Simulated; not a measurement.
# SnCoS4Cu2, r2SCAN +U: a self-consistent calculation at fixed positions

Program: an electronic-structure code (development build), plane waves with its own PAW datasets. The cell matches entry 1533607 of the Crystallography Open Database, at 1.039 times its volume per atom.

## Input

Lengths are in Å, energies in eV and positions fractional. Keys for the starting density, mixing and convergence are left out.

```yaml
crystal:
  lattice:
    - [-2.73275578, 2.73275578, 5.46439731]
    - [2.73275578, -2.73275578, 5.46439731]
    - [2.73275578, 2.73275578, -5.46439731]
  atoms:
    - { symbol: Sn, position: [0.5, 0.5, 0.0] }
    - { symbol: Co, position: [0.0, 0.0, 0.0] }
    - { symbol: S, position: [0.3753, 0.3753, 0.4842] }
    - { symbol: S, position: [0.6247, 0.1089, 0.0] }
    - { symbol: S, position: [0.8911, 0.8911, 0.5158] }
    - { symbol: S, position: [0.1089, 0.6247, 0.0] }
    - { symbol: Cu, position: [0.75, 0.25, 0.5] }
    - { symbol: Cu, position: [0.25, 0.75, 0.5] }
kpoints:
  mp_grid: { grid: [4, 4, 5], shift: [0.5, 0.5, 0.5] }
magnetization:
  spin_polarized: true
scf:
  occupations: { method: gaussian, width: 0.0155 }
hamiltonian:
  pseudopotentials: { kind: paw }
  xc: r2scan
  hubbard:
    projectors: all-electron-ortho-atomic
    sites:
      - { species: Co, l: d, u_eff: 3.06 }
      - { species: Cu, l: d, u_eff: 6.18 }
basis:
  ecutwfc: 500
```

## Result

- Free energy: -28057.8212 eV per cell, -3507.2276 eV per atom (its zero depends on the PAW datasets)
- Energy extrapolated to zero smearing: -28057.8212 eV per cell
- Valence electrons: 93
- k-points at the start of the run: 26
- Spin: collinear
- Total spin moment of the cell: about 3.0 μB

Electrons near each atom are the smooth valence density's integral over a sphere (radii in Å: Sn 1.40, Co 1.39, S 1.32, Cu 1.40). The spheres may overlap, only waves up to 11 Å⁻¹ are summed, and the values aren't ionic charges. The spin moments are the program's own, from other spheres that don't overlap.

| Atom | Electrons | Spin moment, μB |
|---|---|---|
| Sn 1 | 12.25 | 0.01 |
| Co 2 | 16.25 | 2.57 |
| S 3 | 5.44 | 0.04 |
| S 4 | 5.44 | 0.04 |
| S 5 | 5.44 | 0.04 |
| S 6 | 5.44 | 0.04 |
| Cu 7 | 18.81 | 0.02 |
| Cu 8 | 18.81 | 0.02 |

Long-wave Fourier components of the smooth valence density, as its integral over the cell times exp(-iG·r), in electrons:

| h k l | d, Å | Re | Im |
|---|---|---|---|
| 1 1 -1 | 5.464 | -10.1 | 0.00 |
| 0 1 0 | 4.888 | 4.50 | 0.00 |
| 0 1 -1 | 4.888 | 4.50 | 0.00 |
| 1 0 0 | 4.888 | 4.50 | 0.00 |
| 1 0 -1 | 4.888 | 4.50 | 0.00 |
| 0 0 1 | 3.865 | -8.76 | 0.00 |
| 1 -1 0 | 3.865 | -8.76 | 0.00 |
| 0 2 -1 | 3.155 | 51.0 | -11.4 |
| 1 1 0 | 3.155 | 51.0 | 11.4 |
| 1 1 -2 | 3.155 | 51.0 | 11.4 |
| 2 0 -1 | 3.155 | 51.0 | -11.4 |
| 1 2 -2 | 3.031 | 4.00 | 0.00 |
| 1 2 -1 | 3.031 | 4.00 | 0.00 |
| 2 1 -2 | 3.031 | 4.00 | 0.00 |

This state isn't known to be the ground state.
